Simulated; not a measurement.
# PbCsBr3Mn, PBE: a self-consistent calculation at fixed positions

Program: an electronic-structure code (development build), plane waves with its own PAW datasets. The cell is a crystal's, with a point defect. It was generated, and needn't be a real material.

## Input

Lengths are in Å, energies in eV and positions fractional. Keys for the starting density, mixing and convergence are left out.

```yaml
crystal:
  lattice:
    - [5.636747, 0.15395, -0.216737]
    - [0.15395, 5.50541, -0.28742]
    - [-0.216737, -0.28742, 5.790092]
  atoms:
    - { symbol: Pb, position: [0.505093, 0.512528, 0.501313] }
    - { symbol: Cs, position: [0.997903, 0.004251, 0.990133] }
    - { symbol: Br, position: [0.997614, 0.493598, 0.518332] }
    - { symbol: Br, position: [0.497006, 0.991251, 0.509406] }
    - { symbol: Br, position: [0.5077, 0.492185, 9.0e-06] }
    - { symbol: Mn, position: [0.791708, 0.20469, 0.536313] }
kpoints:
  mp_grid: { grid: [3, 4, 3], shift: [0.0, 0.0, 0.0] }
magnetization:
  spin_polarized: false
scf:
  occupations: { method: fermi_dirac }
  lower_state_search: "off"
hamiltonian:
  pseudopotentials: { kind: paw }
  xc: pbe
basis:
  ecutwfc: 420
```

## Result

- Free energy: -29824.1984 eV per cell, -4970.6997 eV per atom (its zero depends on the PAW datasets)
- Energy extrapolated to zero smearing: -29824.0475 eV per cell
- Valence electrons: 59
- k-points at the start of the run: 19
- Spin: not polarised

Electrons near each atom are the smooth valence density's integral over a sphere (radii in Å: Pb 1.40, Cs 1.40, Br 1.40, Mn 1.40). The spheres may overlap, only waves up to 11 Å⁻¹ are summed, and the values aren't ionic charges.

| Atom | Electrons |
|---|---|
| Pb 1 | 12.28 |
| Cs 2 | 6.70 |
| Br 3 | 6.49 |
| Br 4 | 6.46 |
| Br 5 | 6.10 |
| Mn 6 | 15.53 |

Long-wave Fourier components of the smooth valence density, as its integral over the cell times exp(-iG·r), in electrons:

| h k l | d, Å | Re | Im |
|---|---|---|---|
| 0 0 1 | 5.756 | -23.5 | 4.47 |
| 1 0 0 | 5.619 | -7.11 | 13.7 |
| 0 1 0 | 5.479 | -6.74 | -12.3 |
| 0 1 -1 | 4.180 | 4.07 | 9.63 |
| 1 0 -1 | 4.173 | 9.73 | -12.8 |
| 1 1 0 | 4.024 | 22.3 | -1.38 |
| 1 0 1 | 3.884 | 4.03 | -10.2 |
| 1 -1 0 | 3.829 | -0.67 | 6.62 |
| 0 1 1 | 3.787 | 8.75 | 10.7 |
| 1 1 -1 | 3.508 | -4.91 | -1.13 |
| 1 -1 1 | 3.218 | 12.9 | -8.64 |
| 1 -1 -1 | 3.159 | 15.1 | -3.80 |
| 1 1 1 | 3.122 | -5.91 | 3.11 |
| 0 0 2 | 2.878 | 26.8 | -5.16 |

This state isn't known to be the ground state.
